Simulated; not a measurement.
# Rh2GdSb2, PBE: a self-consistent calculation at fixed positions

Program: an electronic-structure code (development build), plane waves with its own PAW datasets. The cell is a known structure type with other elements put in, then strained and with its atoms displaced. It was generated, and needn't be a real material.

## Input

Lengths are in Å, energies in eV and positions fractional. Keys for the starting density, mixing and convergence are left out.

```yaml
crystal:
  lattice:
    - [0.083674, 4.372707, -0.133012]
    - [4.415075, 0.083674, 0.010395]
    - [2.234439, 2.419299, -6.347583]
  atoms:
    - { symbol: Rh, position: [0.764686, 0.248553, 0.493766] }
    - { symbol: Rh, position: [0.256991, 0.766728, 0.489751] }
    - { symbol: Gd, position: [0.010178, 0.990735, 0.993559] }
    - { symbol: Sb, position: [0.320061, 0.312908, 0.358614] }
    - { symbol: Sb, position: [0.674861, 0.682535, 0.63681] }
kpoints:
  mp_grid: { grid: [5, 4, 3], shift: [0.5, 0.0, 0.5] }
magnetization:
  spin_polarized: true
scf:
  occupations: { method: fermi_dirac }
hamiltonian:
  pseudopotentials: { kind: paw }
  xc: pbe
basis:
  ecutwfc: 420
```

## Result

- Free energy: -35105.4568 eV per cell, -7021.0914 eV per atom (its zero depends on the PAW datasets)
- Energy extrapolated to zero smearing: -35105.3437 eV per cell
- Valence electrons: 82
- k-points at the start of the run: 31
- Spin: collinear
- Total spin moment of the cell: about 7.3 μB

Electrons near each atom are the smooth valence density's integral over a sphere (radii in Å: Rh 1.40, Gd 1.40, Sb 1.40). The spheres may overlap, only waves up to 11 Å⁻¹ are summed, and the values aren't ionic charges. The spin moments are the program's own, from other spheres that don't overlap.

| Atom | Electrons | Spin moment, μB |
|---|---|---|
| Rh 1 | 16.99 | 0.02 |
| Rh 2 | 16.98 | 0.02 |
| Gd 3 | 15.54 | 6.99 |
| Sb 4 | 13.84 | -0.01 |
| Sb 5 | 13.71 | -0.01 |

Long-wave Fourier components of the smooth valence density, as its integral over the cell times exp(-iG·r), in electrons:

| h k l | d, Å | Re | Im |
|---|---|---|---|
| 0 0 1 | 6.277 | -31.7 | -1.19 |
| 1 0 1 | 4.202 | 2.98 | -0.57 |
| 0 1 0 | 4.171 | 5.62 | 0.57 |
| 0 1 1 | 4.155 | 1.75 | 0.99 |
| 1 0 0 | 4.047 | 3.72 | -1.01 |
| 1 1 1 | 3.164 | 6.82 | 2.69 |
| 0 0 2 | 3.139 | 29.6 | 3.09 |
| 1 0 2 | 3.117 | 29.4 | 0.99 |
| 0 1 -1 | 3.046 | 26.2 | 0.35 |
| 1 -1 0 | 3.045 | 6.56 | -0.81 |
| 0 1 2 | 3.027 | 28.4 | 2.23 |
| 1 0 -1 | 2.933 | 26.7 | -1.00 |
| 1 1 2 | 2.872 | 20.0 | -0.17 |
| 1 -1 1 | 2.792 | 18.7 | -0.34 |

This state isn't known to be the ground state.
